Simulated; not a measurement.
# FRb, PBE: a self-consistent calculation at fixed positions

Program: an electronic-structure code (development build), plane waves with its own PAW datasets. The cell is a crystal's, with a point defect. It was generated, and needn't be a real material.

## Input

Lengths are in Å, energies in eV and positions fractional. Keys for the starting density, mixing and convergence are left out.

```yaml
crystal:
  lattice:
    - [0.034207, 2.810294, 2.832501]
    - [2.869623, 0.001393, 2.865314]
    - [2.893085, 2.866569, -0.022068]
  atoms:
    - { symbol: F, position: [0.012548, 0.96226, 0.011881] }
    - { symbol: Rb, position: [0.508102, 0.475472, 0.494248] }
kpoints:
  mp_grid: { grid: [6, 6, 5], shift: [0.5, 0.0, 0.0] }
magnetization:
  spin_polarized: false
scf:
  occupations: { method: fermi_dirac }
  lower_state_search: "off"
hamiltonian:
  pseudopotentials: { kind: paw }
  xc: pbe
basis:
  ecutwfc: 420
```

## Result

- Free energy: -4078.2384 eV per cell, -2039.1192 eV per atom (its zero depends on the PAW datasets)
- Energy extrapolated to zero smearing: -4078.2384 eV per cell
- Valence electrons: 16
- k-points at the start of the run: 90
- Spin: not polarised

Electrons near each atom are the smooth valence density's integral over a sphere (radii in Å: F 0.96, Rb 1.40). The spheres may overlap, only waves up to 11 Å⁻¹ are summed, and the values aren't ionic charges.

| Atom | Electrons |
|---|---|
| F 1 | 6.68 |
| Rb 2 | 7.48 |

Long-wave Fourier components of the smooth valence density, as its integral over the cell times exp(-iG·r), in electrons:

| h k l | d, Å | Re | Im |
|---|---|---|---|
| 0 0 1 | 3.335 | 1.14 | -0.61 |
| 1 1 1 | 3.300 | 1.20 | -0.16 |
| 0 1 0 | 3.298 | 1.07 | 0.66 |
| 1 0 0 | 3.248 | 1.20 | -0.22 |
| 0 1 1 | 2.864 | 9.27 | 1.63 |
| 1 1 0 | 2.860 | 9.30 | 1.27 |
| 1 0 1 | 2.837 | 9.26 | -0.89 |
| 1 1 2 | 2.036 | 5.95 | 0.37 |
| 0 1 -1 | 2.034 | 5.76 | 1.47 |
| 1 2 1 | 2.028 | 5.65 | 1.82 |
| 1 0 -1 | 2.019 | 5.89 | -0.18 |
| 1 -1 0 | 1.995 | 5.53 | -1.60 |
| 2 1 1 | 1.995 | 5.76 | 0.18 |
| 0 1 2 | 1.736 | 2.23 | 0.05 |

This state isn't known to be the ground state.
